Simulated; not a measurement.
# S4SnHgIr2, r2SCAN: a self-consistent calculation at fixed positions

Program: an electronic-structure code (development build), plane waves with its own PAW datasets. The cell is a slab in vacuum. It was generated, and needn't be a real material.

## Input

Lengths are in Å, energies in eV and positions fractional. Keys for the starting density, mixing and convergence are left out.

```yaml
crystal:
  lattice:
    - [5.71969, 0.0, 0.0]
    - [-3.014035, 6.032439, 0.0]
    - [0.0, 0.0, 16.491799]
  atoms:
    - { symbol: S, position: [0.57492, 0.610731, 0.247963] }
    - { symbol: S, position: [0.6323, 0.784416, 0.026701] }
    - { symbol: S, position: [0.931323, 0.374084, 0.081949] }
    - { symbol: S, position: [0.241581, 0.953014, 0.16201] }
    - { symbol: Sn, position: [0.519661, 0.067278, 0.042602] }
    - { symbol: Hg, position: [0.11626, 0.276171, 0.205109] }
    - { symbol: Ir, position: [0.82984, 0.671155, 0.131164], spin: 1.0 }
    - { symbol: Ir, position: [0.434192, 0.881414, 0.285894], spin: -1.0 }
kpoints:
  mp_grid: { grid: [4, 3, 1], shift: [0.0, 0.5, 0.0] }
magnetization:
  spin_polarized: true
scf:
  occupations: { method: fermi_dirac }
hamiltonian:
  pseudopotentials: { kind: paw }
  xc: r2scan
basis:
  ecutwfc: 500
```

## Result

- Free energy: -47382.2024 eV per cell, -5922.7753 eV per atom (its zero depends on the PAW datasets)
- Energy extrapolated to zero smearing: -47382.1283 eV per cell
- Valence electrons: 92
- k-points at the start of the run: 7
- Spin: collinear
- Total spin moment of the cell: about 0.3 μB

Electrons near each atom are the smooth valence density's integral over a sphere (radii in Å: S 1.32, Sn 1.40, Hg 1.40, Ir 1.40). The spheres may overlap, only waves up to 11 Å⁻¹ are summed, and the values aren't ionic charges. The spin moments are the program's own, from other spheres that don't overlap.

| Atom | Electrons | Spin moment, μB |
|---|---|---|
| S 1 | 5.29 | 0.02 |
| S 2 | 5.37 | 0.02 |
| S 3 | 5.33 | 0.07 |
| S 4 | 5.43 | 0.01 |
| Sn 5 | 12.40 | 0.01 |
| Hg 6 | 18.49 | 0.01 |
| Ir 7 | 15.89 | 0.35 |
| Ir 8 | 15.62 | -0.36 |

Long-wave Fourier components of the smooth valence density, as its integral over the cell times exp(-iG·r), in electrons:

| h k l | d, Å | Re | Im |
|---|---|---|---|
| 0 0 1 | 16.492 | 40.2 | -65.5 |
| 0 0 2 | 8.246 | -20.0 | -36.5 |
| 0 1 0 | 6.032 | 10.2 | 6.65 |
| 0 1 1 | 5.665 | 7.49 | -4.59 |
| 0 1 -1 | 5.665 | -1.73 | 3.64 |
| 0 0 3 | 5.497 | -7.57 | 2.85 |
| 1 -1 0 | 5.219 | -5.67 | 5.77 |
| 1 0 0 | 5.117 | -7.37 | -0.33 |
| 1 -1 1 | 4.976 | 6.02 | -5.51 |
| 1 -1 -1 | 4.976 | -8.55 | -5.09 |
| 1 0 1 | 4.887 | -6.20 | 10.8 |
| 1 0 -1 | 4.887 | 7.64 | 9.36 |
| 0 1 2 | 4.869 | -0.03 | 5.36 |
| 0 1 -2 | 4.869 | 6.18 | -6.17 |

This state isn't known to be the ground state.
